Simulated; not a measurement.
# Sb2F6, a composed functional: a self-consistent calculation at fixed positions

Program: an electronic-structure code (development build), plane waves with its own PAW datasets. The cell is a known structure type with other elements put in, at an estimated volume, with no exact symmetry. It was generated, and needn't be a real material.

## Input

Lengths are in Å, energies in eV and positions fractional. Keys for the starting density, mixing and convergence are left out.

```yaml
crystal:
  lattice:
    - [2.38521302, 3.65165342, -0.06728809]
    - [2.43817616, -3.6867964, 0.052059]
    - [0.02233587, 0.11614829, -7.09731875]
  atoms:
    - { symbol: Sb, position: [0.207389, 0.77979, 0.74818] }
    - { symbol: Sb, position: [0.8016, 0.211933, 0.25267] }
    - { symbol: F, position: [0.612544, 0.70069, 0.753442] }
    - { symbol: F, position: [0.711423, 0.60777, 0.248391] }
    - { symbol: F, position: [0.031916, 0.444801, 0.93318] }
    - { symbol: F, position: [0.039058, 0.438665, 0.563747] }
    - { symbol: F, position: [0.448976, 0.047556, 0.073846] }
    - { symbol: F, position: [0.445873, 0.035524, 0.424547] }
kpoints:
  mp_grid: { grid: [5, 5, 3], shift: [0.5, 0.5, 0.5] }
magnetization:
  spin_polarized: false
scf:
  occupations: { method: fermi_dirac }
  lower_state_search: "off"
hamiltonian:
  pseudopotentials: { kind: paw }
  xc: { exchange: { b88: 0.71, rpw86: 0.29 }, correlation: pbesol }
basis:
  ecutwfc: 420
```

## Result

- Free energy: -17925.7332 eV per cell, -2240.7166 eV per atom (its zero depends on the PAW datasets)
- Energy extrapolated to zero smearing: -17925.7332 eV per cell
- Valence electrons: 72
- k-points at the start of the run: 38
- Spin: not polarised

Electrons near each atom are the smooth valence density's integral over a sphere (radii in Å: Sb 1.40, F 0.96). The spheres may overlap, only waves up to 11 Å⁻¹ are summed, and the values aren't ionic charges.

| Atom | Electrons |
|---|---|
| Sb 1 | 13.46 |
| Sb 2 | 13.51 |
| F 3 | 6.75 |
| F 4 | 6.75 |
| F 5 | 6.76 |
| F 6 | 6.77 |
| F 7 | 6.76 |
| F 8 | 6.79 |

Long-wave Fourier components of the smooth valence density, as the integral over the cell of the density times exp(-iG·r), in electrons:

| h k l | d, Å | Re | Im |
|---|---|---|---|
| 0 0 1 | 7.094 | -0.14 | -0.76 |
| 0 1 0 | 4.057 | -1.71 | 2.15 |
| 1 0 0 | 4.003 | 0.40 | 2.96 |
| 1 -1 0 | 3.667 | -27.3 | 0.41 |
| 0 0 2 | 3.547 | -16.5 | 0.45 |
| 0 1 -1 | 3.541 | 20.5 | 7.13 |
| 1 0 1 | 3.522 | 19.6 | 6.33 |
| 0 1 1 | 3.503 | -20.9 | -7.06 |
| 1 0 -1 | 3.452 | -19.8 | -5.43 |
| 1 -1 1 | 3.302 | -2.31 | -0.35 |
| 1 -1 -1 | 3.215 | 2.92 | -0.94 |
| 0 1 -2 | 2.687 | 1.37 | -12.2 |
| 1 0 2 | 2.686 | 0.80 | -11.6 |
| 0 1 2 | 2.654 | 1.21 | -12.1 |

This state isn't known to be the ground state.
